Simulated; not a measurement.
# Ge2Zn2Cl4O8, a composed functional: a self-consistent calculation at fixed positions

Program: an electronic-structure code (development build), plane waves with its own PAW datasets. The cell is a known structure type with other elements put in, then strained and with its atoms displaced. It was generated, and needn't be a real material.

## Input

Lengths are in Å, energies in eV and positions fractional. Keys for the starting density, mixing and convergence are left out.

```yaml
crystal:
  lattice:
    - [7.526073, -0.018264, -0.025023]
    - [-0.014252, 5.836627, -0.022828]
    - [-0.012177, -0.021805, 5.618216]
  atoms:
    - { symbol: Ge, position: [0.211515, 0.691997, 0.983047] }
    - { symbol: Ge, position: [0.746383, 0.310139, 0.500128] }
    - { symbol: Zn, position: [0.977317, 0.170553, 0.0034] }
    - { symbol: Zn, position: [0.519153, 0.837153, 0.468317] }
    - { symbol: Cl, position: [0.237503, 0.34966, 0.479623] }
    - { symbol: Cl, position: [0.723435, 0.658223, 0.950223] }
    - { symbol: Cl, position: [0.985206, 0.861728, 0.510667] }
    - { symbol: Cl, position: [0.499806, 0.166405, 0.995046] }
    - { symbol: O, position: [0.227612, 0.390226, 0.975309] }
    - { symbol: O, position: [0.753845, 0.620784, 0.370738] }
    - { symbol: O, position: [0.27933, 0.754835, 0.353276] }
    - { symbol: O, position: [0.777368, 0.326635, 0.808166] }
    - { symbol: O, position: [0.021747, 0.871558, 0.933618] }
    - { symbol: O, position: [0.56833, 0.143795, 0.43707] }
    - { symbol: O, position: [0.437724, 0.781761, 0.861471] }
    - { symbol: O, position: [0.946285, 0.189795, 0.353076] }
kpoints:
  mp_grid: { grid: [3, 3, 3], shift: [0.5, 0.5, 0.0] }
magnetization:
  spin_polarized: false
scf:
  occupations: { method: fermi_dirac }
  lower_state_search: "off"
hamiltonian:
  pseudopotentials: { kind: paw }
  xc: { exchange: r2scan, correlation: pbe }
basis:
  ecutwfc: 500
```

## Result

- Free energy: -24119.0816 eV per cell, -1507.4426 eV per atom (its zero depends on the PAW datasets)
- Energy extrapolated to zero smearing: -24118.7817 eV per cell
- Valence electrons: 128
- k-points at the start of the run: 14
- Spin: not polarised

Electrons near each atom are the smooth valence density's integral over a sphere (radii in Å: Ge 1.40, Zn 1.40, Cl 1.28, O 0.95). The spheres may overlap, only waves up to 11 Å⁻¹ are summed, and the values aren't ionic charges.

| Atom | Electrons |
|---|---|
| Ge 1 | 13.78 |
| Ge 2 | 14.50 |
| Zn 3 | 11.55 |
| Zn 4 | 11.44 |
| Cl 5 | 5.94 |
| Cl 6 | 5.96 |
| Cl 7 | 5.95 |
| Cl 8 | 5.95 |
| O 9 | 5.58 |
| O 10 | 5.49 |
| O 11 | 5.47 |
| O 12 | 5.67 |
| O 13 | 5.71 |
| O 14 | 5.80 |
| O 15 | 5.48 |
| O 16 | 5.60 |

Long-wave Fourier components of the smooth valence density, as its integral over the cell times exp(-iG·r), in electrons:

| h k l | d, Å | Re | Im |
|---|---|---|---|
| 1 0 0 | 7.526 | 3.49 | 5.01 |
| 0 1 0 | 5.836 | 1.57 | 0.08 |
| 0 0 1 | 5.618 | 0.36 | -1.96 |
| 1 -1 0 | 4.623 | -21.0 | 11.3 |
| 1 1 0 | 4.601 | 20.9 | -10.4 |
| 1 0 -1 | 4.514 | 16.8 | -21.3 |
| 1 0 1 | 4.490 | 14.6 | -21.7 |
| 0 1 -1 | 4.063 | -2.24 | 9.04 |
| 0 1 1 | 4.032 | -3.63 | 4.22 |
| 2 0 0 | 3.763 | -5.36 | -2.49 |
| 1 1 -1 | 3.576 | 7.60 | 3.72 |
| 1 -1 1 | 3.575 | 11.0 | 3.08 |
| 1 -1 -1 | 3.565 | 4.92 | 5.64 |
| 1 1 1 | 3.543 | 5.35 | 10.6 |

This state isn't known to be the ground state.
